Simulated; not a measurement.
# Ni4Si2O8, r2SCAN: a self-consistent calculation at fixed positions

Program: an electronic-structure code (development build), plane waves with its own PAW datasets. The cell matches entry 9005821 of the Crystallography Open Database, at 0.997 times its volume per atom.

## Input

Lengths are in Å, energies in eV and positions fractional. Keys for the starting density, mixing and convergence are left out.

```yaml
crystal:
  lattice:
    - [0.0, 4.04167526, 4.04167526]
    - [4.04167526, 0.0, 4.04167526]
    - [4.04167526, 4.04167526, 0.0]
  atoms:
    - { symbol: Ni, position: [0.625, 0.625, 0.625] }
    - { symbol: Ni, position: [0.125, 0.625, 0.625] }
    - { symbol: Ni, position: [0.625, 0.625, 0.125] }
    - { symbol: Ni, position: [0.625, 0.125, 0.625] }
    - { symbol: Si, position: [0.0, 0.0, 0.0] }
    - { symbol: Si, position: [0.25, 0.25, 0.25] }
    - { symbol: O, position: [0.3685, 0.3685, 0.3685] }
    - { symbol: O, position: [0.3555, 0.8815, 0.8815] }
    - { symbol: O, position: [0.3685, 0.3685, 0.8945] }
    - { symbol: O, position: [0.8815, 0.3555, 0.8815] }
    - { symbol: O, position: [0.8945, 0.3685, 0.3685] }
    - { symbol: O, position: [0.8815, 0.8815, 0.8815] }
    - { symbol: O, position: [0.3685, 0.8945, 0.3685] }
    - { symbol: O, position: [0.8815, 0.8815, 0.3555] }
kpoints:
  mp_grid: { grid: [4, 4, 4], shift: [0.0, 0.0, 0.0] }
magnetization:
  spin_polarized: false
scf:
  occupations: { method: tetrahedron }
  lower_state_search: "off"
hamiltonian:
  pseudopotentials: { kind: paw }
  xc: r2scan
basis:
  ecutwfc: 500
```

## Result

- Free energy: -29207.8731 eV per cell, -2086.2767 eV per atom (its zero depends on the PAW datasets)
- Valence electrons: 128
- k-points at the start of the run: 8
- Spin: not polarised

Electrons near each atom are the smooth valence density's integral over a sphere (radii in Å: Ni 1.38, Si 1.40, O 0.95). The spheres may overlap, only waves up to 11 Å⁻¹ are summed, and the values aren't ionic charges.

| Atom | Electrons |
|---|---|
| Ni 1 | 17.64 |
| Ni 2 | 17.64 |
| Ni 3 | 17.64 |
| Ni 4 | 17.64 |
| Si 5 | 6.64 |
| Si 6 | 6.64 |
| O 7 | 5.85 |
| O 8 | 5.85 |
| O 9 | 5.85 |
| O 10 | 5.85 |
| O 11 | 5.85 |
| O 12 | 5.85 |
| O 13 | 5.85 |
| O 14 | 5.85 |

Long-wave Fourier components of the smooth valence density, as its integral over the cell times exp(-iG·r), in electrons:

| h k l | d, Å | Re | Im |
|---|---|---|---|
| 0 0 1 | 4.667 | -18.2 | 18.2 |
| 0 1 0 | 4.667 | -18.2 | 18.2 |
| 1 0 0 | 4.667 | -18.2 | 18.2 |
| 1 1 1 | 4.667 | -18.2 | -18.2 |
| 0 1 -1 | 2.858 | 1.71 | 0.00 |
| 1 0 -1 | 2.858 | 1.71 | 0.00 |
| 1 1 2 | 2.858 | 1.71 | 0.00 |
| 1 2 1 | 2.858 | 1.71 | 0.00 |
| 1 -1 0 | 2.858 | 1.71 | 0.00 |
| 2 1 1 | 2.858 | 1.71 | 0.00 |
| 0 1 2 | 2.437 | 18.0 | 18.0 |
| 0 2 1 | 2.437 | 18.0 | 18.0 |
| 1 0 2 | 2.437 | 18.0 | 18.0 |
| 1 1 -1 | 2.437 | 18.0 | -18.0 |

This state isn't known to be the ground state.
